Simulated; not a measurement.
# La2Zn8, a composed functional: a self-consistent calculation at fixed positions

Program: an electronic-structure code (development build), plane waves with its own PAW datasets. The cell is a known structure type with other elements put in, at an estimated volume, with no exact symmetry. It was generated, and needn't be a real material.

## Input

Lengths are in Å, energies in eV and positions fractional. Keys for the starting density, mixing and convergence are left out.

```yaml
crystal:
  lattice:
    - [3.23175178, 4.98046874, 0.04058263]
    - [3.3161731, -5.03237203, -0.08830311]
    - [0.04608011, -0.07651561, -6.00050938]
  atoms:
    - { symbol: La, position: [0.725638, 0.278234, 0.730025] }
    - { symbol: La, position: [0.256735, 0.728162, 0.261929] }
    - { symbol: Zn, position: [0.155858, 0.847203, 0.739968] }
    - { symbol: Zn, position: [0.843768, 0.14995, 0.23881] }
    - { symbol: Zn, position: [0.398942, 0.614821, 0.753455] }
    - { symbol: Zn, position: [0.609734, 0.386069, 0.247718] }
    - { symbol: Zn, position: [0.219558, 0.209038, 0.003868] }
    - { symbol: Zn, position: [0.786668, 0.786533, 0.50003] }
    - { symbol: Zn, position: [0.780602, 0.799697, 0.983214] }
    - { symbol: Zn, position: [0.205575, 0.204346, 0.491891] }
kpoints:
  mp_grid: { grid: [4, 3, 3], shift: [0.0, 0.0, 0.0] }
magnetization:
  spin_polarized: false
scf:
  occupations: { method: cold, width: 0.047 }
  lower_state_search: "off"
hamiltonian:
  pseudopotentials: { kind: paw }
  xc: { exchange: r2scan, correlation: pbesol }
basis:
  ecutwfc: 500
```

## Result

- Free energy: -39197.5153 eV per cell, -3919.7515 eV per atom (its zero depends on the PAW datasets)
- Energy extrapolated to zero smearing: -39197.5146 eV per cell
- Valence electrons: 118
- k-points at the start of the run: 19
- Spin: not polarised

Electrons near each atom are the smooth valence density's integral over a sphere (radii in Å: La 1.40, Zn 1.40). The spheres may overlap, only waves up to 11 Å⁻¹ are summed, and the values aren't ionic charges.

| Atom | Electrons |
|---|---|
| La 1 | 8.16 |
| La 2 | 8.13 |
| Zn 3 | 11.56 |
| Zn 4 | 11.56 |
| Zn 5 | 11.40 |
| Zn 6 | 11.39 |
| Zn 7 | 11.33 |
| Zn 8 | 11.40 |
| Zn 9 | 11.34 |
| Zn 10 | 11.38 |

Long-wave Fourier components of the smooth valence density, as its integral over the cell times exp(-iG·r), in electrons:

| h k l | d, Å | Re | Im |
|---|---|---|---|
| 0 0 1 | 5.999 | -1.25 | 0.30 |
| 0 1 0 | 5.520 | 5.34 | 0.19 |
| 1 0 0 | 5.439 | 2.97 | 0.52 |
| 1 -1 0 | 5.005 | 23.9 | -0.66 |
| 0 1 1 | 4.116 | -18.2 | -1.31 |
| 1 0 -1 | 4.033 | -16.0 | 1.53 |
| 1 0 1 | 4.026 | 13.4 | -0.39 |
| 0 1 -1 | 4.009 | 19.2 | -0.85 |
| 1 -1 -1 | 3.892 | -0.87 | 1.18 |
| 1 -1 1 | 3.796 | 2.79 | 2.85 |
| 1 1 0 | 3.273 | 13.2 | -0.41 |
| 0 0 2 | 2.999 | -7.58 | -0.28 |
| 1 -2 0 | 2.992 | 5.82 | 0.59 |
| 2 -1 0 | 2.954 | -0.36 | 0.18 |

This state isn't known to be the ground state.
